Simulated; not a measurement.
# Se3SGeHgCu2, a composed functional: a self-consistent calculation at fixed positions

Program: an electronic-structure code (development build), plane waves with its own PAW datasets. The cell is a crystal's, with a point defect. It was generated, and needn't be a real material.

## Input

Lengths are in Å, energies in eV and positions fractional. Keys for the starting density, mixing and convergence are left out.

```yaml
crystal:
  lattice:
    - [-0.13541, 5.741864, -0.002135]
    - [5.597126, -0.13541, 0.057922]
    - [2.675218, 2.805278, -5.456294]
  atoms:
    - { symbol: Se, position: [0.407269, 0.381117, 0.726389] }
    - { symbol: Se, position: [0.604308, 0.125314, 0.267475] }
    - { symbol: S, position: [0.861421, 0.869422, 0.728194] }
    - { symbol: Se, position: [0.125147, 0.613404, 0.276048] }
    - { symbol: Ge, position: [0.497369, 0.488662, 0.007922] }
    - { symbol: Hg, position: [0.00428, 0.992934, 0.989018] }
    - { symbol: Cu, position: [0.753535, 0.23821, 0.498338] }
    - { symbol: Cu, position: [0.239253, 0.761058, 0.49158] }
kpoints:
  mp_grid: { grid: [4, 4, 4], shift: [0.0, 0.0, 0.5] }
magnetization:
  spin_polarized: false
scf:
  occupations: { method: fermi_dirac }
  lower_state_search: "off"
hamiltonian:
  pseudopotentials: { kind: paw }
  xc: { exchange: { b88: 0.9, rpbe: 0.1 }, correlation: pbe }
basis:
  ecutwfc: 420
```

## Result

- Free energy: -48770.6743 eV per cell, -6096.3343 eV per atom (its zero depends on the PAW datasets)
- Energy extrapolated to zero smearing: -48770.6624 eV per cell
- Valence electrons: 126
- k-points at the start of the run: 32
- Spin: not polarised

Electrons near each atom are the smooth valence density's integral over a sphere (radii in Å: Se 1.40, S 1.32, Ge 1.40, Hg 1.40, Cu 1.40). The spheres may overlap, only waves up to 11 Å⁻¹ are summed, and the values aren't ionic charges.

| Atom | Electrons |
|---|---|
| Se 1 | 15.15 |
| Se 2 | 15.19 |
| S 3 | 5.38 |
| Se 4 | 15.23 |
| Ge 5 | 12.92 |
| Hg 6 | 18.68 |
| Cu 7 | 18.74 |
| Cu 8 | 18.76 |

Long-wave Fourier components of the smooth valence density, as its integral over the cell times exp(-iG·r), in electrons:

| h k l | d, Å | Re | Im |
|---|---|---|---|
| 0 0 1 | 5.483 | -12.1 | -9.80 |
| 1 0 1 | 5.083 | 6.22 | -4.95 |
| 1 0 0 | 5.083 | -3.46 | -6.09 |
| 0 1 0 | 5.023 | -0.48 | -6.90 |
| 0 1 1 | 4.941 | 9.76 | -4.20 |
| 1 -1 0 | 4.103 | -15.1 | -4.98 |
| 1 1 1 | 3.912 | 2.49 | -0.82 |
| 1 -1 1 | 3.309 | 55.6 | 37.8 |
| 1 -1 -1 | 3.262 | 53.3 | -38.6 |
| 1 1 0 | 3.206 | 53.1 | 38.3 |
| 1 1 2 | 3.163 | 50.3 | -31.3 |
| 0 1 -1 | 3.089 | -2.91 | 4.80 |
| 1 0 2 | 3.083 | 13.8 | 9.90 |
| 1 0 -1 | 3.083 | 0.25 | 5.68 |

This state isn't known to be the ground state.
